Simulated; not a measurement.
# H4, RPBE: a self-consistent calculation at fixed positions

Program: an electronic-structure code (development build), plane waves with its own PAW datasets. The cell matches entry 9013073 of the Crystallography Open Database, at 1.011 times its volume per atom.

## Input

Lengths are in Å, energies in eV and positions fractional. Keys for the starting density, mixing and convergence are left out.

```yaml
crystal:
  lattice:
    - [3.79589883, 0.0, 0.0]
    - [-1.89794942, 3.28734675, 0.0]
    - [0.0, 0.0, 6.1896637]
  atoms:
    - { symbol: H, position: [0.33333, 0.66667, 0.123] }
    - { symbol: H, position: [0.66666, 0.33333, 0.623] }
    - { symbol: H, position: [0.33333, 0.66667, 0.377] }
    - { symbol: H, position: [0.66667, 0.33334, 0.877] }
kpoints:
  mp_grid: { grid: [6, 6, 3], shift: [0.0, 0.0, 0.0] }
magnetization:
  spin_polarized: false
scf:
  occupations: { method: fermi_dirac, width: 0.0463 }
  lower_state_search: "off"
hamiltonian:
  pseudopotentials: { kind: paw }
  xc: rpbe
basis:
  ecutwfc: 420
```

## Result

- Free energy: -57.7453 eV per cell, -14.4363 eV per atom (its zero depends on the PAW datasets)
- Energy extrapolated to zero smearing: -57.7453 eV per cell
- Valence electrons: 4
- k-points at the start of the run: 14
- Spin: not polarised

Electrons near each atom are the smooth valence density's integral over a sphere (radii in Å: H 0.66). The spheres may overlap, only waves up to 11 Å⁻¹ are summed, and the values aren't ionic charges.

| Atom | Electrons |
|---|---|
| H 1 | 0.44 |
| H 2 | 0.44 |
| H 3 | 0.44 |
| H 4 | 0.44 |

Long-wave Fourier components of the smooth valence density, as its integral over the cell times exp(-iG·r), in electrons:

| h k l | d, Å | Re | Im |
|---|---|---|---|
| 0 1 0 | 3.287 | -1.23 | 0.00 |
| 1 0 0 | 3.287 | -1.23 | 0.00 |
| 1 -1 0 | 3.287 | -1.23 | 0.00 |
| 0 0 2 | 3.095 | -0.41 | 0.00 |
| 0 1 1 | 2.903 | 1.44 | 0.00 |
| 0 1 -1 | 2.903 | -1.44 | 0.00 |
| 1 0 1 | 2.903 | -1.44 | 0.00 |
| 1 0 -1 | 2.903 | 1.44 | 0.00 |
| 1 -1 1 | 2.903 | 1.44 | 0.00 |
| 1 -1 -1 | 2.903 | -1.44 | 0.00 |
| 0 1 2 | 2.253 | 0.12 | 0.00 |
| 0 1 -2 | 2.253 | 0.12 | 0.00 |
| 1 0 2 | 2.253 | 0.12 | 0.00 |
| 1 0 -2 | 2.253 | 0.12 | 0.00 |

This state isn't known to be the ground state.
